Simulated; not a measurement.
# Fe3As3Mn3, PBE: a self-consistent calculation at fixed positions

Program: an electronic-structure code (development build), plane waves with its own PAW datasets. The cell matches entry 1526829 of the Crystallography Open Database, at 1.038 times its volume per atom.

## Input

Lengths are in Å, energies in eV and positions fractional. Keys for the starting density, mixing and convergence are left out.

```yaml
crystal:
  lattice:
    - [6.341951, 0.0, 0.0]
    - [-3.170976, 5.492294, 0.0]
    - [0.0, 0.0, 3.588676]
  atoms:
    - { symbol: Fe, position: [0.2557, 0.0, 0.0] }
    - { symbol: Fe, position: [0.7443, 0.7443, 0.0] }
    - { symbol: Fe, position: [0.0, 0.2557, 0.0] }
    - { symbol: As, position: [0.3333, 0.6667, 0.0] }
    - { symbol: As, position: [0.6667, 0.3333, 0.0] }
    - { symbol: As, position: [0.0, 0.0, 0.5] }
    - { symbol: Mn, position: [0.59, 0.0, 0.5] }
    - { symbol: Mn, position: [0.41, 0.41, 0.5] }
    - { symbol: Mn, position: [0.0, 0.59, 0.5] }
kpoints:
  mp_grid: { grid: [4, 4, 5], shift: [0.0, 0.0, 0.0] }
magnetization:
  spin_polarized: true
  magnetic_field: 2.28
scf:
  occupations: { method: fermi_dirac, width: 0.0794 }
hamiltonian:
  pseudopotentials: { kind: paw }
  xc: pbe
basis:
  ecutwfc: 420
```

## Result

- Free energy: -39707.7985 eV per cell, -4411.9776 eV per atom (its zero depends on the PAW datasets)
- Energy extrapolated to zero smearing: -39707.7369 eV per cell
- Valence electrons: 138
- k-points at the start of the run: 21
- Spin: collinear
- Total spin moment of the cell: about 13.1 μB

Electrons near each atom are the smooth valence density's integral over a sphere (radii in Å: Fe 1.40, As 1.40, Mn 1.40). The spheres may overlap, only waves up to 11 Å⁻¹ are summed, and the values aren't ionic charges. The spin moments are the program's own, from other spheres that don't overlap.

| Atom | Electrons | Spin moment, μB |
|---|---|---|
| Fe 1 | 15.94 | 1.25 |
| Fe 2 | 15.94 | 1.25 |
| Fe 3 | 15.94 | 1.25 |
| As 4 | 14.45 | -0.09 |
| As 5 | 14.45 | -0.09 |
| As 6 | 14.57 | -0.06 |
| Mn 7 | 14.34 | 3.18 |
| Mn 8 | 14.34 | 3.18 |
| Mn 9 | 14.34 | 3.18 |

Long-wave Fourier components of the smooth valence density, as its integral over the cell times exp(-iG·r), in electrons:

| h k l | d, Å | Re | Im |
|---|---|---|---|
| 0 1 0 | 5.492 | 4.19 | 0.00 |
| 1 0 0 | 5.492 | 4.19 | 0.00 |
| 1 -1 0 | 5.492 | 4.18 | 0.00 |
| 0 0 1 | 3.589 | 14.5 | 0.00 |
| 1 1 0 | 3.171 | 4.92 | -3.32 |
| 1 -2 0 | 3.171 | 4.93 | -3.32 |
| 2 -1 0 | 3.171 | 4.93 | 3.32 |
| 0 1 1 | 3.004 | -2.28 | 0.00 |
| 0 1 -1 | 3.004 | -2.28 | 0.00 |
| 1 0 1 | 3.004 | -2.28 | 0.00 |
| 1 0 -1 | 3.004 | -2.28 | 0.00 |
| 1 -1 1 | 3.004 | -2.29 | 0.00 |
| 1 -1 -1 | 3.004 | -2.29 | 0.00 |
| 0 2 0 | 2.746 | 7.32 | 0.00 |

This state isn't known to be the ground state.
